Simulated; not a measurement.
# Fe6Ge6, PBE: a self-consistent calculation at fixed positions

Program: an electronic-structure code (development build), plane waves with its own PAW datasets. The cell is a crystal's, with a point defect. It was generated, and needn't be a real material.

## Input

Lengths are in Å, energies in eV and positions fractional. Keys for the starting density, mixing and convergence are left out.

```yaml
crystal:
  lattice:
    - [2.484051, 4.270448, 0.000652]
    - [-2.486595, 4.271918, 0.009223]
    - [-0.013648, 0.009079, 7.948299]
  atoms:
    - { symbol: Fe, position: [0.513255, 0.468117, 0.252189] }
    - { symbol: Fe, position: [0.545193, 0.967849, 0.259853] }
    - { symbol: Fe, position: [0.011237, 0.489081, 0.238296] }
    - { symbol: Fe, position: [0.938417, 0.547476, 0.763004] }
    - { symbol: Fe, position: [0.450877, 0.963776, 0.763089] }
    - { symbol: Fe, position: [0.462399, 0.486815, 0.781474] }
    - { symbol: Ge, position: [0.297524, 0.330359, 0.514625] }
    - { symbol: Ge, position: [0.656681, 0.638296, 0.50658] }
    - { symbol: Ge, position: [0.975911, 0.018611, 0.131281] }
    - { symbol: Ge, position: [0.041929, 0.000404, 0.84706] }
    - { symbol: Ge, position: [0.319095, 0.314568, 0.991956] }
    - { symbol: Ge, position: [0.709419, 0.661405, 0.037582] }
kpoints:
  mp_grid: { grid: [4, 4, 3], shift: [0.5, 0.0, 0.0] }
magnetization:
  spin_polarized: false
scf:
  occupations: { method: gaussian, width: 0.0392 }
  lower_state_search: "off"
hamiltonian:
  pseudopotentials: { kind: paw }
  xc: pbe
basis:
  ecutwfc: 420
```

## Result

- Free energy: -52648.8138 eV per cell, -4387.4011 eV per atom (its zero depends on the PAW datasets)
- Energy extrapolated to zero smearing: -52648.8058 eV per cell
- Valence electrons: 180
- k-points at the start of the run: 24
- Spin: not polarised

Electrons near each atom are the smooth valence density's integral over a sphere (radii in Å: Fe 1.40, Ge 1.40). The spheres may overlap, only waves up to 11 Å⁻¹ are summed, and the values aren't ionic charges.

| Atom | Electrons |
|---|---|
| Fe 1 | 16.15 |
| Fe 2 | 16.24 |
| Fe 3 | 16.52 |
| Fe 4 | 16.28 |
| Fe 5 | 16.56 |
| Fe 6 | 16.30 |
| Ge 7 | 13.07 |
| Ge 8 | 13.18 |
| Ge 9 | 13.23 |
| Ge 10 | 13.65 |
| Ge 11 | 13.60 |
| Ge 12 | 13.85 |

Long-wave Fourier components of the smooth valence density, as its integral over the cell times exp(-iG·r), in electrons:

| h k l | d, Å | Re | Im |
|---|---|---|---|
| 0 0 1 | 7.948 | 21.5 | 0.14 |
| 0 1 0 | 4.297 | -27.2 | 1.57 |
| 1 0 0 | 4.295 | -21.3 | -0.19 |
| 1 1 0 | 4.271 | -29.7 | -6.29 |
| 0 0 2 | 3.974 | -38.9 | 1.91 |
| 0 1 1 | 3.787 | 7.60 | 1.30 |
| 1 0 -1 | 3.782 | 1.69 | 0.03 |
| 1 0 1 | 3.776 | 27.4 | 0.61 |
| 0 1 -1 | 3.774 | 15.9 | -2.41 |
| 1 1 1 | 3.766 | 15.8 | 3.97 |
| 1 1 -1 | 3.759 | 3.05 | -0.52 |
| 0 1 2 | 2.924 | 0.26 | -5.29 |
| 1 0 -2 | 2.920 | -4.89 | 4.40 |
| 1 0 2 | 2.914 | 11.6 | -9.10 |

This state isn't known to be the ground state.
